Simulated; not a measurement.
# As3In2Cl2O5, a composed functional: a self-consistent calculation at fixed positions

Program: an electronic-structure code (development build), plane waves with its own PAW datasets. The cell is a known structure type with other elements put in, at an estimated volume. It was generated, and needn't be a real material.

## Input

Lengths are in Å, energies in eV and positions fractional. Keys for the starting density, mixing and convergence are left out.

```yaml
crystal:
  lattice:
    - [0.0, 3.976099, 0.0]
    - [3.976099, 0.0, 0.0]
    - [1.988049, 1.988049, -11.700013]
  atoms:
    - { symbol: As, position: [0.5, 0.5, 0.0] }
    - { symbol: As, position: [0.3386, 0.3386, 0.3228] }
    - { symbol: As, position: [0.6614, 0.6614, 0.6772] }
    - { symbol: In, position: [0.0822, 0.0822, 0.8356] }
    - { symbol: In, position: [0.9178, 0.9178, 0.1644] }
    - { symbol: Cl, position: [0.2053, 0.2053, 0.5894] }
    - { symbol: Cl, position: [0.7947, 0.7947, 0.4106] }
    - { symbol: O, position: [0.594, 0.094, 0.812] }
    - { symbol: O, position: [0.094, 0.594, 0.812] }
    - { symbol: O, position: [0.406, 0.906, 0.188] }
    - { symbol: O, position: [0.906, 0.406, 0.188] }
    - { symbol: O, position: [0.0, 0.0, 0.0] }
kpoints:
  mp_grid: { grid: [5, 5, 2], shift: [0.5, 0.5, 0.0] }
magnetization:
  spin_polarized: false
scf:
  occupations: { method: fermi_dirac }
  lower_state_search: "off"
hamiltonian:
  pseudopotentials: { kind: paw }
  xc: { exchange: slater, correlation: pbe }
basis:
  ecutwfc: 420
```

## Result

- Free energy: -29795.2801 eV per cell, -2482.9400 eV per atom (its zero depends on the PAW datasets)
- Energy extrapolated to zero smearing: -29795.2080 eV per cell
- Valence electrons: 115
- k-points at the start of the run: 18
- Spin: not polarised

Electrons near each atom are the smooth valence density's integral over a sphere (radii in Å: As 1.40, In 1.40, Cl 1.28, O 0.95). The spheres may overlap, only waves up to 11 Å⁻¹ are summed, and the values aren't ionic charges.

| Atom | Electrons |
|---|---|
| As 1 | 13.31 |
| As 2 | 13.30 |
| As 3 | 13.30 |
| In 4 | 12.38 |
| In 5 | 12.38 |
| Cl 6 | 6.04 |
| Cl 7 | 6.04 |
| O 8 | 5.57 |
| O 9 | 5.57 |
| O 10 | 5.57 |
| O 11 | 5.57 |
| O 12 | 5.64 |

Long-wave Fourier components of the smooth valence density, as its integral over the cell times exp(-iG·r), in electrons:

| h k l | d, Å | Re | Im |
|---|---|---|---|
| 0 0 1 | 11.700 | 18.0 | 0.00 |
| 0 0 2 | 5.850 | -18.4 | 0.00 |
| 0 0 3 | 3.900 | 3.05 | 0.00 |
| 0 1 2 | 3.542 | 9.61 | 0.00 |
| 1 0 2 | 3.542 | 9.61 | 0.00 |
| 0 1 -1 | 3.542 | 9.60 | 0.00 |
| 1 0 -1 | 3.542 | 9.60 | 0.00 |
| 0 1 3 | 3.030 | -18.4 | 0.00 |
| 0 1 -2 | 3.030 | -18.4 | 0.00 |
| 1 0 3 | 3.030 | -18.4 | 0.00 |
| 1 0 -2 | 3.030 | -18.4 | 0.00 |
| 0 0 4 | 2.925 | -2.85 | 0.00 |
| 1 1 1 | 2.812 | 36.0 | 0.00 |
| 1 -1 0 | 2.812 | 36.0 | 0.00 |

This state isn't known to be the ground state.
